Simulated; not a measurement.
# Zn2VAs2O8, r2SCAN: a self-consistent calculation at fixed positions

Program: an electronic-structure code (development build), plane waves with its own PAW datasets. The cell is a known structure type with other elements put in, at an estimated volume. It was generated, and needn't be a real material.

## Input

Lengths are in Å, energies in eV and positions fractional. Keys for the starting density, mixing and convergence are left out.

```yaml
crystal:
  lattice:
    - [5.14783845, 0.0, 0.0]
    - [0.47621069, 6.81007538, 0.0]
    - [-2.05126722, -1.78218399, 4.62040258]
  atoms:
    - { symbol: Zn, position: [0.2332, 0.1855, 0.742] }
    - { symbol: Zn, position: [0.7668, 0.8145, 0.258] }
    - { symbol: V, position: [0.5, 0.5, 0.5] }
    - { symbol: As, position: [0.8607, 0.2785, 0.136] }
    - { symbol: As, position: [0.1393, 0.7215, 0.864] }
    - { symbol: O, position: [0.18, 0.342, 0.123] }
    - { symbol: O, position: [0.82, 0.658, 0.877] }
    - { symbol: O, position: [0.892, 0.116, 0.339] }
    - { symbol: O, position: [0.108, 0.884, 0.661] }
    - { symbol: O, position: [0.65, 0.163, 0.755] }
    - { symbol: O, position: [0.35, 0.837, 0.245] }
    - { symbol: O, position: [0.748, 0.527, 0.283] }
    - { symbol: O, position: [0.252, 0.473, 0.717] }
kpoints:
  mp_grid: { grid: [4, 3, 4], shift: [0.0, 0.0, 0.5] }
magnetization:
  spin_polarized: false
scf:
  occupations: { method: gaussian, width: 0.0859 }
  lower_state_search: "off"
hamiltonian:
  pseudopotentials: { kind: paw }
  xc: r2scan
basis:
  ecutwfc: 500
```

## Result

- Free energy: -23842.4281 eV per cell, -1834.0329 eV per atom (its zero depends on the PAW datasets)
- Energy extrapolated to zero smearing: -23842.4064 eV per cell
- Valence electrons: 115
- k-points at the start of the run: 24
- Spin: not polarised

Electrons near each atom are the smooth valence density's integral over a sphere (radii in Å: Zn 1.40, V 1.40, As 1.40, O 0.95). The spheres may overlap, only waves up to 11 Å⁻¹ are summed, and the values aren't ionic charges.

| Atom | Electrons |
|---|---|
| Zn 1 | 11.43 |
| Zn 2 | 11.43 |
| V 3 | 12.11 |
| As 4 | 15.76 |
| As 5 | 15.76 |
| O 6 | 5.80 |
| O 7 | 5.80 |
| O 8 | 5.73 |
| O 9 | 5.73 |
| O 10 | 5.64 |
| O 11 | 5.64 |
| O 12 | 5.80 |
| O 13 | 5.80 |

Long-wave Fourier components of the smooth valence density, as its integral over the cell times exp(-iG·r), in electrons:

| h k l | d, Å | Re | Im |
|---|---|---|---|
| 0 1 0 | 6.354 | -10.6 | 0.00 |
| 1 0 0 | 4.741 | 13.7 | 0.00 |
| 0 0 1 | 4.620 | 4.55 | 0.00 |
| 0 1 -1 | 4.608 | 1.93 | 0.00 |
| 1 0 -1 | 4.216 | -15.0 | 0.00 |
| 1 1 -1 | 4.026 | 11.2 | 0.00 |
| 1 -1 0 | 3.951 | 6.57 | 0.00 |
| 1 1 0 | 3.665 | 9.74 | 0.00 |
| 0 1 1 | 3.225 | 0.21 | 0.00 |
| 0 2 -1 | 3.213 | -46.9 | 0.00 |
| 0 2 0 | 3.177 | -20.4 | 0.00 |
| 1 -1 -1 | 3.157 | -36.2 | 0.00 |
| 1 2 -1 | 2.928 | 9.39 | 0.00 |
| 1 -1 1 | 2.869 | -1.04 | 0.00 |

This state isn't known to be the ground state.
